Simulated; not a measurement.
# Mg6Cl4, PBE: a self-consistent calculation at fixed positions

Program: an electronic-structure code (development build), plane waves with its own PAW datasets. The cell is a known structure type with other elements put in, then strained and with its atoms displaced. It was generated, and needn't be a real material.

## Input

Lengths are in Å, energies in eV and positions fractional. Keys for the starting density, mixing and convergence are left out.

```yaml
crystal:
  lattice:
    - [5.925284, 0.013154, -0.100489]
    - [0.013154, 5.967876, 0.086709]
    - [-0.100489, 0.086709, 6.204471]
  atoms:
    - { symbol: Mg, position: [0.991166, 0.493099, 0.505062] }
    - { symbol: Mg, position: [0.005796, 0.509716, 0.005429] }
    - { symbol: Mg, position: [0.500487, 0.999643, 0.507691] }
    - { symbol: Mg, position: [0.001144, 0.994787, 0.493056] }
    - { symbol: Mg, position: [0.493851, 0.008414, 7.7e-05] }
    - { symbol: Mg, position: [0.498847, 0.509141, 0.983625] }
    - { symbol: Cl, position: [0.255789, 0.25379, 0.251112] }
    - { symbol: Cl, position: [0.25515, 0.742166, 0.751097] }
    - { symbol: Cl, position: [0.760541, 0.741888, 0.254471] }
    - { symbol: Cl, position: [0.741214, 0.254833, 0.751081] }
kpoints:
  mp_grid: { grid: [3, 3, 3], shift: [0.5, 0.0, 0.0] }
magnetization:
  spin_polarized: false
scf:
  occupations: { method: fermi_dirac, width: 0.0112 }
  lower_state_search: "off"
hamiltonian:
  pseudopotentials: { kind: paw }
  xc: pbe
basis:
  ecutwfc: 420
```

## Result

- Free energy: -15861.2388 eV per cell, -1586.1239 eV per atom (its zero depends on the PAW datasets)
- Energy extrapolated to zero smearing: -15861.2387 eV per cell
- Valence electrons: 88
- k-points at the start of the run: 14
- Spin: not polarised

Electrons near each atom are the smooth valence density's integral over a sphere (radii in Å: Mg 1.40, Cl 1.28). The spheres may overlap, only waves up to 11 Å⁻¹ are summed, and the values aren't ionic charges.

| Atom | Electrons |
|---|---|
| Mg 1 | 8.97 |
| Mg 2 | 8.96 |
| Mg 3 | 8.96 |
| Mg 4 | 8.98 |
| Mg 5 | 8.94 |
| Mg 6 | 9.03 |
| Cl 7 | 6.28 |
| Cl 8 | 6.32 |
| Cl 9 | 6.29 |
| Cl 10 | 6.28 |

Long-wave Fourier components of the smooth valence density, as its integral over the cell times exp(-iG·r), in electrons:

| h k l | d, Å | Re | Im |
|---|---|---|---|
| 0 0 1 | 6.200 | -0.17 | 0.94 |
| 0 1 0 | 5.966 | -0.85 | 0.46 |
| 1 0 0 | 5.923 | -0.35 | -0.27 |
| 0 1 1 | 4.362 | -16.3 | -0.29 |
| 1 0 -1 | 4.356 | -16.3 | 0.97 |
| 0 1 -1 | 4.239 | -16.2 | 1.32 |
| 1 1 0 | 4.214 | -16.1 | 0.46 |
| 1 0 1 | 4.213 | -16.2 | -3.32 |
| 1 -1 0 | 4.192 | -16.1 | -1.40 |
| 1 -1 -1 | 3.546 | 0.38 | 16.4 |
| 1 1 -1 | 3.491 | -0.09 | -15.4 |
| 1 1 1 | 3.480 | 0.37 | 17.4 |
| 1 -1 1 | 3.405 | -0.79 | -15.9 |
| 0 0 2 | 3.100 | 28.0 | 0.85 |

This state isn't known to be the ground state.
